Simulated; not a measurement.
# Co2O6BaTm, r2SCAN: a self-consistent calculation at fixed positions

Program: an electronic-structure code (development build), plane waves with its own PAW datasets. The cell is a known structure type with other elements put in, at an estimated volume. It was generated, and needn't be a real material.

## Input

Lengths are in Å, energies in eV and positions fractional. Keys for the starting density, mixing and convergence are left out.

```yaml
crystal:
  lattice:
    - [3.817249, 0.0, 0.0]
    - [0.0, 3.817249, 0.0]
    - [0.0, 0.0, 7.453998]
  atoms:
    - { symbol: Co, position: [0.5, 0.5, 0.25] }
    - { symbol: Co, position: [0.5, 0.5, 0.75] }
    - { symbol: O, position: [0.5, 0.0, 0.2217] }
    - { symbol: O, position: [0.0, 0.5, 0.2217] }
    - { symbol: O, position: [0.5, 0.0, 0.7783] }
    - { symbol: O, position: [0.0, 0.5, 0.7783] }
    - { symbol: Ba, position: [0.0, 0.0, 0.0] }
    - { symbol: Tm, position: [0.0, 0.0, 0.5] }
    - { symbol: O, position: [0.5, 0.5, 0.0] }
    - { symbol: O, position: [0.5, 0.5, 0.5] }
kpoints:
  mp_grid: { grid: [5, 5, 3], shift: [0.5, 0.5, 0.5] }
magnetization:
  spin_polarized: false
scf:
  occupations: { method: fermi_dirac }
  lower_state_search: standard
hamiltonian:
  pseudopotentials: { kind: paw }
  xc: r2scan
basis:
  ecutwfc: 500
```

## Result

- Free energy: -32562.6735 eV per cell, -3256.2673 eV per atom (its zero depends on the PAW datasets)
- Energy extrapolated to zero smearing: -32562.4156 eV per cell
- Valence electrons: 103
- k-points at the start of the run: 12
- Spin: not polarised

Electrons near each atom are the smooth valence density's integral over a sphere (radii in Å: Co 1.39, O 0.95, Ba 1.40, Tm 1.40). The spheres may overlap, only waves up to 11 Å⁻¹ are summed, and the values aren't ionic charges.

| Atom | Electrons |
|---|---|
| Co 1 | 17.89 |
| Co 2 | 17.89 |
| O 3 | 5.70 |
| O 4 | 5.70 |
| O 5 | 5.70 |
| O 6 | 5.70 |
| Ba 7 | 7.67 |
| Tm 8 | 20.60 |
| O 9 | 5.72 |
| O 10 | 5.74 |

Long-wave Fourier components of the smooth valence density, as its integral over the cell times exp(-iG·r), in electrons:

| h k l | d, Å | Re | Im |
|---|---|---|---|
| 0 0 1 | 7.454 | -8.73 | 0.00 |
| 0 1 0 | 3.817 | -14.8 | 0.00 |
| 1 0 0 | 3.817 | -14.8 | 0.00 |
| 0 0 2 | 3.727 | -13.6 | 0.00 |
| 0 1 1 | 3.398 | -12.4 | 0.00 |
| 0 1 -1 | 3.398 | -12.4 | 0.00 |
| 1 0 1 | 3.398 | -12.4 | 0.00 |
| 1 0 -1 | 3.398 | -12.4 | 0.00 |
| 1 1 0 | 2.699 | 32.6 | 0.00 |
| 1 -1 0 | 2.699 | 32.6 | 0.00 |
| 0 1 2 | 2.667 | 32.3 | 0.00 |
| 0 1 -2 | 2.667 | 32.3 | 0.00 |
| 1 0 2 | 2.667 | 32.3 | 0.00 |
| 1 0 -2 | 2.667 | 32.3 | 0.00 |

This state isn't known to be the ground state.
